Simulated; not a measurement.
# S2Br2O4H4, r2SCAN: a self-consistent calculation at fixed positions

Program: an electronic-structure code (development build), plane waves with its own PAW datasets. The cell is a known structure type with other elements put in, at an estimated volume. It was generated, and needn't be a real material.

## Input

Lengths are in Å, energies in eV and positions fractional. Keys for the starting density, mixing and convergence are left out.

```yaml
crystal:
  lattice:
    - [6.173352, 0.0, 0.0]
    - [0.0, 3.855606, 0.0]
    - [-2.683944, 0.0, 6.229647]
  atoms:
    - { symbol: S, position: [0.31163, 0.25, 0.13384] }
    - { symbol: S, position: [0.68837, 0.75, 0.86616] }
    - { symbol: Br, position: [0.2465, 0.75, 0.4404] }
    - { symbol: Br, position: [0.7535, 0.25, 0.5596] }
    - { symbol: O, position: [0.0995, 0.75, 0.9196] }
    - { symbol: O, position: [0.9005, 0.25, 0.0804] }
    - { symbol: H, position: [0.1131, 0.75, 0.781] }
    - { symbol: H, position: [0.8869, 0.25, 0.219] }
    - { symbol: O, position: [0.5752, 0.75, 0.1665] }
    - { symbol: O, position: [0.4248, 0.25, 0.8335] }
    - { symbol: H, position: [0.7117, 0.75, 0.3033] }
    - { symbol: H, position: [0.2883, 0.25, 0.6967] }
kpoints:
  mp_grid: { grid: [3, 5, 3], shift: [0.0, 0.0, 0.5] }
magnetization:
  spin_polarized: false
scf:
  occupations: { method: gaussian, width: 0.1234 }
  lower_state_search: "off"
hamiltonian:
  pseudopotentials: { kind: paw }
  xc: r2scan
basis:
  ecutwfc: 500
```

## Result

- Free energy: -9723.1656 eV per cell, -810.2638 eV per atom (its zero depends on the PAW datasets)
- Energy extrapolated to zero smearing: -9723.1467 eV per cell
- Valence electrons: 54
- k-points at the start of the run: 15
- Spin: not polarised

Electrons near each atom are the smooth valence density's integral over a sphere (radii in Å: S 1.32, Br 1.40, O 0.95, H 0.66). The spheres may overlap, only waves up to 11 Å⁻¹ are summed, and the values aren't ionic charges.

| Atom | Electrons |
|---|---|
| S 1 | 4.53 |
| S 2 | 4.53 |
| Br 3 | 5.96 |
| Br 4 | 5.96 |
| O 5 | 5.62 |
| O 6 | 5.62 |
| H 7 | 1.03 |
| H 8 | 1.03 |
| O 9 | 5.64 |
| O 10 | 5.64 |
| H 11 | 1.03 |
| H 12 | 1.03 |

Long-wave Fourier components of the smooth valence density, as its integral over the cell times exp(-iG·r), in electrons:

| h k l | d, Å | Re | Im |
|---|---|---|---|
| 0 0 1 | 6.230 | 11.0 | 0.00 |
| 1 0 0 | 5.670 | -3.28 | 0.00 |
| 1 0 -1 | 5.386 | 0.99 | 0.00 |
| 1 0 1 | 3.551 | 2.71 | 0.00 |
| 1 0 -2 | 3.345 | 0.43 | 0.00 |
| 0 1 1 | 3.279 | 1.93 | 0.00 |
| 0 1 -1 | 3.279 | -1.93 | 0.00 |
| 1 1 0 | 3.188 | 2.34 | 0.00 |
| 1 -1 0 | 3.188 | -2.34 | 0.00 |
| 1 1 -1 | 3.135 | 4.32 | 0.00 |
| 1 -1 -1 | 3.135 | -4.32 | 0.00 |
| 0 0 2 | 3.115 | 2.43 | 0.00 |
| 2 0 -1 | 3.080 | 7.79 | 0.00 |
| 2 0 0 | 2.835 | -0.96 | 0.00 |

This state isn't known to be the ground state.
